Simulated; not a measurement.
# Zr2Ca2, r2SCAN: a self-consistent calculation at fixed positions

Program: an electronic-structure code (development build), plane waves with its own PAW datasets. The cell is a known structure type with other elements put in, at an estimated volume. It was generated, and needn't be a real material.

## Input

Lengths are in Å, energies in eV and positions fractional. Keys for the starting density, mixing and convergence are left out.

```yaml
crystal:
  lattice:
    - [5.16048, 0.0, 0.0]
    - [0.0, 6.241094, 0.0]
    - [0.03125, 0.0, 5.425032]
  atoms:
    - { symbol: Zr, position: [0.0, 0.182, 0.25] }
    - { symbol: Zr, position: [0.0, 0.818, 0.75] }
    - { symbol: Ca, position: [0.5, 0.68, 0.25] }
    - { symbol: Ca, position: [0.5, 0.32, 0.75] }
kpoints:
  mp_grid: { grid: [4, 3, 4], shift: [0.5, 0.5, 0.5] }
magnetization:
  spin_polarized: false
scf:
  occupations: { method: fermi_dirac }
  lower_state_search: "off"
hamiltonian:
  pseudopotentials: { kind: paw }
  xc: r2scan
basis:
  ecutwfc: 500
```

## Result

- Free energy: -12028.6495 eV per cell, -3007.1624 eV per atom (its zero depends on the PAW datasets)
- Energy extrapolated to zero smearing: -12028.4456 eV per cell
- Valence electrons: 44
- k-points at the start of the run: 16
- Spin: not polarised

Electrons near each atom are the smooth valence density's integral over a sphere (radii in Å: Zr 1.40, Ca 1.40). The spheres may overlap, only waves up to 11 Å⁻¹ are summed, and the values aren't ionic charges.

| Atom | Electrons |
|---|---|
| Zr 1 | 9.64 |
| Zr 2 | 9.64 |
| Ca 3 | 8.29 |
| Ca 4 | 8.29 |

Long-wave Fourier components of the smooth valence density, as its integral over the cell times exp(-iG·r), in electrons:

| h k l | d, Å | Re | Im |
|---|---|---|---|
| 0 1 0 | 6.241 | 1.18 | 0.00 |
| 1 0 0 | 5.160 | 2.63 | 0.00 |
| 0 1 1 | 4.094 | -1.62 | 0.00 |
| 0 1 -1 | 4.094 | 1.62 | 0.00 |
| 1 1 0 | 3.977 | 12.1 | 0.00 |
| 1 -1 0 | 3.977 | 12.1 | 0.00 |
| 1 1 1 | 3.214 | -21.7 | 0.00 |
| 1 -1 1 | 3.214 | 21.7 | 0.00 |
| 1 1 -1 | 3.201 | 21.6 | 0.00 |
| 1 -1 -1 | 3.201 | -21.6 | 0.00 |
| 0 2 0 | 3.120 | -15.0 | 0.00 |
| 0 0 2 | 2.712 | -20.4 | 0.00 |
| 0 2 1 | 2.705 | -15.5 | 0.00 |
| 0 2 -1 | 2.705 | 15.5 | 0.00 |

This state isn't known to be the ground state.
